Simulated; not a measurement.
# Cu3CSe4, a composed functional: a self-consistent calculation at fixed positions

Program: an electronic-structure code (development build), plane waves with its own PAW datasets. The cell is a known structure type with other elements put in, then strained and with its atoms displaced. It was generated, and needn't be a real material.

## Input

Lengths are in Å, energies in eV and positions fractional. Keys for the starting density, mixing and convergence are left out.

```yaml
crystal:
  lattice:
    - [0.016157, 5.347572, 0.010275]
    - [5.310514, 0.016157, -0.037231]
    - [2.700429, 2.671627, -5.408837]
  atoms:
    - { symbol: Cu, position: [0.504368, 0.502639, 0.993095] }
    - { symbol: C, position: [0.996871, 0.006743, 0.999737] }
    - { symbol: Se, position: [0.588151, 0.60259, 0.27749] }
    - { symbol: Se, position: [0.383542, 0.860411, 0.743926] }
    - { symbol: Se, position: [0.116033, 0.131944, 0.262293] }
    - { symbol: Se, position: [0.870463, 0.392127, 0.733457] }
    - { symbol: Cu, position: [0.748752, 0.250403, 0.506234] }
    - { symbol: Cu, position: [0.252294, 0.743342, 0.518187] }
kpoints:
  mp_grid: { grid: [4, 4, 4], shift: [0.0, 0.0, 0.0] }
magnetization:
  spin_polarized: false
scf:
  occupations: { method: tetrahedron }
  lower_state_search: "off"
hamiltonian:
  pseudopotentials: { kind: paw }
  xc: { exchange: r2scan, correlation: pbe }
basis:
  ecutwfc: 500
```

## Result

- Free energy: -42050.4486 eV per cell, -5256.3061 eV per atom (its zero depends on the PAW datasets)
- Valence electrons: 125
- k-points at the start of the run: 36
- Spin: not polarised

Electrons near each atom are the smooth valence density's integral over a sphere (radii in Å: Cu 1.40, C 1.06, Se 1.40). The spheres may overlap, only waves up to 11 Å⁻¹ are summed, and the values aren't ionic charges.

| Atom | Electrons |
|---|---|
| Cu 1 | 18.93 |
| C 2 | 3.07 |
| Se 3 | 15.15 |
| Se 4 | 15.25 |
| Se 5 | 15.11 |
| Se 6 | 15.21 |
| Cu 7 | 19.05 |
| Cu 8 | 19.12 |

Long-wave Fourier components of the smooth valence density, as its integral over the cell times exp(-iG·r), in electrons:

| h k l | d, Å | Re | Im |
|---|---|---|---|
| 0 0 1 | 5.395 | -19.3 | 3.55 |
| 1 0 0 | 4.799 | -16.4 | -0.57 |
| 0 1 1 | 4.791 | -16.3 | -0.98 |
| 1 0 1 | 4.784 | -14.2 | -1.09 |
| 0 1 0 | 4.738 | -18.0 | 0.23 |
| 1 1 1 | 3.780 | -13.0 | 1.46 |
| 1 -1 0 | 3.756 | -13.1 | 3.17 |
| 1 1 2 | 3.106 | 44.8 | 40.6 |
| 1 -1 -1 | 3.101 | 43.3 | 44.4 |
| 1 1 0 | 3.085 | 50.1 | -43.5 |
| 1 -1 1 | 3.065 | 46.8 | -45.8 |
| 0 1 2 | 2.997 | -10.4 | -1.80 |
| 1 0 -1 | 2.990 | -10.5 | -0.32 |
| 1 0 2 | 2.979 | -13.2 | -1.95 |

This state isn't known to be the ground state.
